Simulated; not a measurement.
# H7Na2Ge2, r2SCAN: a self-consistent calculation at fixed positions

Program: an electronic-structure code (development build), plane waves with its own PAW datasets. The cell is a crystal's, with a point defect. It was generated, and needn't be a real material.

## Input

Lengths are in Å, energies in eV and positions fractional. Keys for the starting density, mixing and convergence are left out.

```yaml
crystal:
  lattice:
    - [3.473413, 3.259438, 0.025192]
    - [3.495995, -3.284, -0.066018]
    - [0.040952, -0.099518, -7.049178]
  atoms:
    - { symbol: H, position: [0.86625, 0.766929, 0.271144] }
    - { symbol: H, position: [0.220182, 0.152903, 0.266131] }
    - { symbol: H, position: [0.762234, 0.796299, 0.725598] }
    - { symbol: H, position: [0.655085, 0.317739, 0.576313] }
    - { symbol: H, position: [0.300468, 0.681172, 0.083668] }
    - { symbol: H, position: [0.343314, 0.655645, 0.412944] }
    - { symbol: H, position: [0.648804, 0.306616, 0.927889] }
    - { symbol: Na, position: [0.334027, 0.629409, 0.746092] }
    - { symbol: Na, position: [0.681133, 0.325334, 0.215212] }
    - { symbol: Ge, position: [0.836717, 0.202117, 0.78373] }
    - { symbol: Ge, position: [0.168388, 0.844229, 0.236219] }
kpoints:
  mp_grid: { grid: [4, 4, 3], shift: [0.5, 0.0, 0.5] }
magnetization:
  spin_polarized: false
scf:
  occupations: { method: fermi_dirac }
  lower_state_search: "off"
hamiltonian:
  pseudopotentials: { kind: paw }
  xc: r2scan
basis:
  ecutwfc: 500
```

## Result

- Free energy: -11692.1431 eV per cell, -1062.9221 eV per atom (its zero depends on the PAW datasets)
- Energy extrapolated to zero smearing: -11692.1017 eV per cell
- Valence electrons: 53
- k-points at the start of the run: 24
- Spin: not polarised

Electrons near each atom are the smooth valence density's integral over a sphere (radii in Å: H 0.66, Na 1.40, Ge 1.40). The spheres may overlap, only waves up to 11 Å⁻¹ are summed, and the values aren't ionic charges.

| Atom | Electrons |
|---|---|
| H 1 | 0.70 |
| H 2 | 0.69 |
| H 3 | 0.57 |
| H 4 | 0.63 |
| H 5 | 0.73 |
| H 6 | 0.64 |
| H 7 | 0.79 |
| Na 8 | 8.23 |
| Na 9 | 8.22 |
| Ge 10 | 13.08 |
| Ge 11 | 13.54 |

Long-wave Fourier components of the smooth valence density, as its integral over the cell times exp(-iG·r), in electrons:

| h k l | d, Å | Re | Im |
|---|---|---|---|
| 0 0 1 | 7.047 | 5.02 | -0.78 |
| 0 1 0 | 4.785 | 0.55 | -1.98 |
| 1 0 0 | 4.753 | 3.90 | 0.73 |
| 0 1 1 | 4.012 | 9.37 | -8.02 |
| 1 0 -1 | 3.964 | 9.67 | 3.59 |
| 1 0 1 | 3.918 | -7.15 | 1.41 |
| 0 1 -1 | 3.908 | -7.82 | 1.68 |
| 0 0 2 | 3.523 | -33.9 | -0.63 |
| 1 1 0 | 3.485 | 35.5 | -1.36 |
| 1 -1 0 | 3.271 | -16.9 | -0.91 |
| 1 1 1 | 3.138 | 3.91 | -1.00 |
| 1 1 -1 | 3.109 | 4.89 | -0.22 |
| 1 -1 -1 | 2.999 | 23.9 | -0.46 |
| 1 -1 1 | 2.936 | -29.6 | -0.72 |

This state isn't known to be the ground state.
